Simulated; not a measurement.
# Ce2Os4, a composed functional: a self-consistent calculation at fixed positions

Program: an electronic-structure code (development build), plane waves with its own PAW datasets. The cell matches entry 1524182 of the Crystallography Open Database, at 0.990 times its volume per atom.

## Input

Lengths are in Å, energies in eV and positions fractional. Keys for the starting density, mixing and convergence are left out.

```yaml
crystal:
  lattice:
    - [0.0, 3.77499056, 3.77499056]
    - [3.77499056, 0.0, 3.77499056]
    - [3.77499056, 3.77499056, 0.0]
  atoms:
    - { symbol: Ce, position: [0.0, 0.0, 0.0] }
    - { symbol: Ce, position: [0.25, 0.25, 0.25] }
    - { symbol: Os, position: [0.625, 0.625, 0.625] }
    - { symbol: Os, position: [0.125, 0.625, 0.625] }
    - { symbol: Os, position: [0.625, 0.625, 0.125] }
    - { symbol: Os, position: [0.625, 0.125, 0.625] }
kpoints:
  mp_grid: { grid: [4, 4, 4], shift: [0.0, 0.0, 0.0] }
magnetization:
  spin_polarized: false
scf:
  occupations: { method: fermi_dirac }
  lower_state_search: "off"
hamiltonian:
  pseudopotentials: { kind: paw }
  xc: { exchange: { rpw86: 0.51, b88: 0.49 }, correlation: lyp }
basis:
  ecutwfc: 420
```

## Result

- Free energy: -58937.0114 eV per cell, -9822.8352 eV per atom (its zero depends on the PAW datasets)
- Energy extrapolated to zero smearing: -58936.8828 eV per cell
- Valence electrons: 88
- k-points at the start of the run: 8
- Spin: not polarised

Electrons near each atom are the smooth valence density's integral over a sphere (radii in Å: Ce 1.40, Os 1.40). The spheres may overlap, only waves up to 11 Å⁻¹ are summed, and the values aren't ionic charges.

| Atom | Electrons |
|---|---|
| Ce 1 | 9.57 |
| Ce 2 | 9.57 |
| Os 3 | 15.10 |
| Os 4 | 15.10 |
| Os 5 | 15.10 |
| Os 6 | 15.10 |

Long-wave Fourier components of the smooth valence density, as its integral over the cell times exp(-iG·r), in electrons:

| h k l | d, Å | Re | Im |
|---|---|---|---|
| 0 0 1 | 4.359 | -9.69 | 9.69 |
| 0 1 0 | 4.359 | -9.69 | 9.69 |
| 1 0 0 | 4.359 | -9.69 | 9.69 |
| 1 1 1 | 4.359 | -9.69 | -9.69 |
| 0 1 -1 | 2.669 | 7.14 | 0.00 |
| 1 0 -1 | 2.669 | 7.14 | 0.00 |
| 1 1 2 | 2.669 | 7.14 | 0.00 |
| 1 2 1 | 2.669 | 7.14 | 0.00 |
| 1 -1 0 | 2.669 | 7.14 | 0.00 |
| 2 1 1 | 2.669 | 7.14 | 0.00 |
| 0 1 2 | 2.276 | 11.5 | 11.5 |
| 0 2 1 | 2.276 | 11.5 | 11.5 |
| 1 0 2 | 2.276 | 11.5 | 11.5 |
| 1 1 -1 | 2.276 | 11.5 | -11.5 |

This state isn't known to be the ground state.
